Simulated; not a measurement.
# O3AgN, PBE: a self-consistent calculation at fixed positions

Program: an electronic-structure code (development build), plane waves with its own PAW datasets. The cell matches entry 2105347 of the Crystallography Open Database, at 1.008 times its volume per atom.

## Input

Lengths are in Å, energies in eV and positions fractional. Keys for the starting density, mixing and convergence are left out.

```yaml
crystal:
  lattice:
    - [2.605106, 1.504062, 2.83774]
    - [-2.605106, 1.504062, 2.83774]
    - [0.0, -3.008115, 2.83774]
  atoms:
    - { symbol: O, position: [0.5573, 0.1571, 0.5573] }
    - { symbol: O, position: [0.5573, 0.5573, 0.1571] }
    - { symbol: O, position: [0.1571, 0.5573, 0.5573] }
    - { symbol: Ag, position: [0.0, 0.0, 0.0] }
    - { symbol: "N", position: [0.4269, 0.4269, 0.4269] }
kpoints:
  mp_grid: { grid: [5, 5, 5], shift: [0.5, 0.5, 0.5] }
magnetization:
  spin_polarized: false
scf:
  occupations: { method: fermi_dirac }
  lower_state_search: "off"
hamiltonian:
  pseudopotentials: { kind: paw }
  xc: pbe
basis:
  ecutwfc: 420
```

## Result

- Free energy: -9670.1735 eV per cell, -1934.0347 eV per atom (its zero depends on the PAW datasets)
- Energy extrapolated to zero smearing: -9670.1735 eV per cell
- Valence electrons: 42
- k-points at the start of the run: 19
- Spin: not polarised

Electrons near each atom are the smooth valence density's integral over a sphere (radii in Å: O 0.95, Ag 1.40, N 1.02). The spheres may overlap, only waves up to 11 Å⁻¹ are summed, and the values aren't ionic charges.

| Atom | Electrons |
|---|---|
| O 1 | 6.09 |
| O 2 | 6.09 |
| O 3 | 6.09 |
| Ag 4 | 17.71 |
| N 5 | 7.33 |

Long-wave Fourier components of the smooth valence density, as the integral over the cell of the density times exp(-iG·r), in electrons:

| h k l | d, Å | Re | Im |
|---|---|---|---|
| 0 0 1 | 3.987 | 5.00 | -2.20 |
| 0 1 0 | 3.987 | 5.00 | -2.20 |
| 1 0 0 | 3.987 | 5.00 | -2.20 |
| 0 1 1 | 3.096 | 16.2 | 8.16 |
| 1 0 1 | 3.096 | 16.2 | 8.16 |
| 1 1 0 | 3.096 | 16.2 | 8.16 |
| 1 1 1 | 2.838 | 9.92 | -15.5 |
| 0 1 -1 | 2.605 | 11.3 | 0.00 |
| 1 0 -1 | 2.605 | 11.3 | 0.00 |
| 1 -1 0 | 2.605 | 11.3 | 0.00 |
| 1 1 -1 | 2.181 | 14.6 | -5.62 |
| 1 -1 1 | 2.181 | 14.6 | -5.62 |
| 1 -1 -1 | 2.181 | 14.6 | 5.62 |
| 0 0 2 | 1.993 | 12.9 | -5.24 |

This state isn't known to be the ground state.
